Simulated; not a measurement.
# Os2O4Mn, PBE: a self-consistent calculation at fixed positions

Program: an electronic-structure code (development build), plane waves with its own PAW datasets. The cell is a crystal's, with a point defect. It was generated, and needn't be a real material.

## Input

Lengths are in Å, energies in eV and positions fractional. Keys for the starting density, mixing and convergence are left out.

```yaml
crystal:
  lattice:
    - [4.753692, -0.053344, -0.089554]
    - [-0.053344, 4.966702, -0.062978]
    - [-0.063358, -0.044556, 3.448755]
  atoms:
    - { symbol: Os, position: [0.96854, 0.004739, 0.995081] }
    - { symbol: Os, position: [0.503692, 0.456275, 0.51325] }
    - { symbol: O, position: [0.298249, 0.280468, 0.968317] }
    - { symbol: O, position: [0.198814, 0.819154, 0.478273] }
    - { symbol: O, position: [0.680805, 0.695697, 0.991007] }
    - { symbol: O, position: [0.828374, 0.181882, 0.553797] }
    - { symbol: Mn, position: [0.994072, 0.489457, 0.127094] }
kpoints:
  mp_grid: { grid: [4, 4, 5], shift: [0.5, 0.0, 0.0] }
magnetization:
  spin_polarized: false
scf:
  occupations: { method: fermi_dirac }
  lower_state_search: "off"
hamiltonian:
  pseudopotentials: { kind: paw }
  xc: pbe
basis:
  ecutwfc: 420
```

## Result

- Free energy: -28929.2289 eV per cell, -4132.7470 eV per atom (its zero depends on the PAW datasets)
- Energy extrapolated to zero smearing: -28929.1000 eV per cell
- Valence electrons: 71
- k-points at the start of the run: 40
- Spin: not polarised

Electrons near each atom are the smooth valence density's integral over a sphere (radii in Å: Os 1.40, O 0.95, Mn 1.40). The spheres may overlap, only waves up to 11 Å⁻¹ are summed, and the values aren't ionic charges.

| Atom | Electrons |
|---|---|
| Os 1 | 15.15 |
| Os 2 | 14.69 |
| O 3 | 5.71 |
| O 4 | 5.52 |
| O 5 | 5.68 |
| O 6 | 5.72 |
| Mn 7 | 15.24 |

Long-wave Fourier components of the smooth valence density, as its integral over the cell times exp(-iG·r), in electrons:

| h k l | d, Å | Re | Im |
|---|---|---|---|
| 0 1 0 | 4.965 | -10.6 | -4.85 |
| 1 0 0 | 4.750 | 12.7 | 2.53 |
| 1 -1 0 | 3.472 | 11.5 | 0.04 |
| 0 0 1 | 3.446 | 8.00 | -4.75 |
| 1 1 0 | 3.394 | 10.4 | 1.07 |
| 0 1 -1 | 2.866 | 2.11 | -5.61 |
| 1 0 -1 | 2.841 | 18.6 | 9.57 |
| 0 1 1 | 2.797 | 5.99 | 8.08 |
| 1 0 1 | 2.741 | 16.0 | -5.31 |
| 0 2 0 | 2.482 | 11.0 | 3.65 |
| 1 1 -1 | 2.474 | -18.1 | -8.65 |
| 1 -1 -1 | 2.457 | 6.92 | -4.27 |
| 1 -1 1 | 2.435 | 4.97 | 11.4 |
| 2 0 0 | 2.375 | 11.6 | 3.12 |

This state isn't known to be the ground state.
